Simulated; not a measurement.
# Ge, PBE: a self-consistent calculation at fixed positions

Program: an electronic-structure code (development build), plane waves with its own PAW datasets. The system is an isolated atom, molecule or cluster in a periodic box.

## Input

Lengths are in Å, energies in eV and positions fractional. Keys for the starting density, mixing and convergence are left out.

```yaml
crystal:
  lattice:
    - [8.706724, 0.0, 0.0]
    - [0.0, 6.212158, 0.0]
    - [0.0, 0.0, 7.167526]
  atoms:
    - { symbol: Ge, position: [0.171979, 0.422937, 0.937356] }
kpoints:
  mp_grid: { grid: [1, 1, 1], shift: [0.0, 0.0, 0.0] }
magnetization:
  spin_polarized: false
scf:
  occupations: { method: fermi_dirac }
  lower_state_search: "off"
hamiltonian:
  pseudopotentials: { kind: paw }
  xc: pbe
basis:
  ecutwfc: 420
```

## Result

- Free energy: -4290.7710 eV per cell, -4290.7710 eV per atom (its zero depends on the PAW datasets)
- Energy extrapolated to zero smearing: -4290.5833 eV per cell
- Valence electrons: 14
- k-points at the start of the run: 1
- Spin: not polarised

Electrons near each atom are the smooth valence density's integral over a sphere (radii in Å: Ge 1.40). The spheres may overlap, only waves up to 11 Å⁻¹ are summed, and the values aren't ionic charges.

| Atom | Electrons |
|---|---|
| Ge 1 | 12.32 |

Long-wave Fourier components of the smooth valence density, as its integral over the cell times exp(-iG·r), in electrons:

| h k l | d, Å | Re | Im |
|---|---|---|---|
| 1 0 0 | 8.707 | 6.18 | -11.6 |
| 0 0 1 | 7.168 | 11.8 | 4.91 |
| 0 1 0 | 6.212 | -11.1 | -5.84 |
| 1 0 1 | 5.534 | 9.37 | -7.69 |
| 1 0 -1 | 5.534 | 1.17 | -12.1 |
| 1 1 0 | 5.057 | -9.85 | 6.69 |
| 1 -1 0 | 5.057 | -0.07 | 11.9 |
| 0 1 1 | 4.694 | -7.45 | -8.97 |
| 0 1 -1 | 4.694 | -11.6 | -1.05 |
| 2 0 0 | 4.353 | -6.25 | -9.33 |
| 1 1 1 | 4.132 | -10.9 | 2.24 |
| 1 1 -1 | 4.132 | -6.11 | 9.31 |
| 1 -1 1 | 4.132 | -4.33 | 10.3 |
| 1 -1 -1 | 4.132 | 4.21 | 10.3 |

This state isn't known to be the ground state.
